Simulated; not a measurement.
# Sr2S2O6, PBE: a self-consistent calculation at fixed positions

Program: an electronic-structure code (development build), plane waves with its own PAW datasets. The cell is a known structure type with other elements put in, at an estimated volume. It was generated, and needn't be a real material.

## Input

Lengths are in Å, energies in eV and positions fractional. Keys for the starting density, mixing and convergence are left out.

```yaml
crystal:
  lattice:
    - [6.491117, 0.0, 0.0]
    - [0.0, 5.409001, 0.0]
    - [-1.317587, 0.0, 4.199536]
  atoms:
    - { symbol: Sr, position: [0.7016, 0.25, 0.3473] }
    - { symbol: Sr, position: [0.2984, 0.75, 0.6527] }
    - { symbol: S, position: [0.1566, 0.25, 0.0639] }
    - { symbol: S, position: [0.8434, 0.75, 0.9361] }
    - { symbol: O, position: [0.1081, 0.25, 0.6735] }
    - { symbol: O, position: [0.8919, 0.75, 0.3265] }
    - { symbol: O, position: [0.3287, 0.4855, 0.1743] }
    - { symbol: O, position: [0.6713, 0.9855, 0.8257] }
    - { symbol: O, position: [0.6713, 0.5145, 0.8257] }
    - { symbol: O, position: [0.3287, 0.0145, 0.1743] }
kpoints:
  mp_grid: { grid: [3, 4, 4], shift: [0.5, 0.5, 0.0] }
magnetization:
  spin_polarized: false
scf:
  occupations: { method: fermi_dirac }
  lower_state_search: "off"
hamiltonian:
  pseudopotentials: { kind: paw }
  xc: pbe
basis:
  ecutwfc: 420
```

## Result

- Free energy: -12302.7993 eV per cell, -1230.2799 eV per atom (its zero depends on the PAW datasets)
- Energy extrapolated to zero smearing: -12302.7993 eV per cell
- Valence electrons: 68
- k-points at the start of the run: 14
- Spin: not polarised

Electrons near each atom are the smooth valence density's integral over a sphere (radii in Å: Sr 1.40, S 1.32, O 0.95). The spheres may overlap, only waves up to 11 Å⁻¹ are summed, and the values aren't ionic charges.

| Atom | Electrons |
|---|---|
| Sr 1 | 8.01 |
| Sr 2 | 8.01 |
| S 3 | 6.72 |
| S 4 | 6.72 |
| O 5 | 5.72 |
| O 6 | 5.72 |
| O 7 | 5.73 |
| O 8 | 5.73 |
| O 9 | 5.73 |
| O 10 | 5.73 |

Long-wave Fourier components of the smooth valence density, as its integral over the cell times exp(-iG·r), in electrons:

| h k l | d, Å | Re | Im |
|---|---|---|---|
| 1 0 0 | 6.193 | -1.45 | 0.00 |
| 0 0 1 | 4.199 | 4.03 | 0.00 |
| 1 0 -1 | 4.091 | 0.52 | 0.00 |
| 1 1 0 | 4.074 | -1.99 | 0.00 |
| 1 -1 0 | 4.074 | 1.99 | 0.00 |
| 0 1 1 | 3.317 | -3.84 | 0.00 |
| 0 1 -1 | 3.317 | 3.84 | 0.00 |
| 1 1 -1 | 3.263 | -16.1 | 0.00 |
| 1 -1 -1 | 3.263 | 16.1 | 0.00 |
| 2 0 0 | 3.097 | -17.8 | 0.00 |
| 1 0 1 | 3.075 | -6.41 | 0.00 |
| 2 0 -1 | 2.950 | -17.3 | 0.00 |
| 0 2 0 | 2.704 | -3.93 | 0.00 |
| 2 1 0 | 2.688 | -14.9 | 0.00 |

This state isn't known to be the ground state.
